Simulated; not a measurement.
# B, a composed functional: a self-consistent calculation at fixed positions

Program: an electronic-structure code (development build), plane waves with its own PAW datasets. The system is an isolated atom, molecule or cluster in a periodic box.

## Input

Lengths are in Å, energies in eV and positions fractional. Keys for the starting density, mixing and convergence are left out.

```yaml
crystal:
  lattice:
    - [9.897788, 0.0, 0.0]
    - [0.0, 10.588602, 0.0]
    - [0.0, 0.0, 9.965342]
  atoms:
    - { symbol: B, position: [0.5, 0.5, 0.5], spin: 2.0 }
kpoints:
  mp_grid: { grid: [1, 1, 1], shift: [0, 0, 0] }
magnetization:
  spin_polarized: true
scf:
  occupations: { method: gaussian, width: 0.0242 }
hamiltonian:
  pseudopotentials: { kind: paw }
  xc:
    exchange: pbe
    correlation: pbe
    exx: { coeff: 0.435, omega: 0.16 }
basis:
  ecutwfc: 420
total_charge: -1
```

## Result

- Free energy: -151.9994 eV per cell, -151.9994 eV per atom (its zero depends on the PAW datasets)
- Valence electrons: 4
- Spin: collinear
- Total spin moment of the cell: about 2.0 μB

Electrons near each atom are the smooth valence density's integral over a sphere (radii in Å: B 1.15). The spheres may overlap, only waves up to 11 Å⁻¹ are summed, and the values aren't ionic charges. The spin moments are the program's own, from other spheres that don't overlap.

| Atom | Electrons | Spin moment, μB |
|---|---|---|
| B 1 | 2.00 | 1.97 |

Long-wave Fourier components of the smooth valence density, as its integral over the cell times exp(-iG·r), in electrons:

| h k l | d, Å | Re | Im |
|---|---|---|---|
| 0 1 0 | 10.589 | -3.42 | 0.00 |
| 0 0 1 | 9.965 | -3.45 | 0.00 |
| 1 0 0 | 9.898 | -3.47 | 0.00 |
| 0 1 1 | 7.257 | 3.00 | 0.00 |
| 0 1 -1 | 7.257 | 3.00 | 0.00 |
| 1 1 0 | 7.231 | 3.02 | 0.00 |
| 1 -1 0 | 7.231 | 3.02 | 0.00 |
| 1 0 1 | 7.023 | 2.87 | 0.00 |
| 1 0 -1 | 7.023 | 3.21 | 0.00 |
| 1 1 1 | 5.852 | -2.53 | 0.00 |
| 1 1 -1 | 5.852 | -2.82 | 0.00 |
| 1 -1 1 | 5.852 | -2.53 | 0.00 |
| 1 -1 -1 | 5.852 | -2.82 | 0.00 |
| 0 2 0 | 5.294 | 2.31 | 0.00 |

This state isn't known to be the ground state.
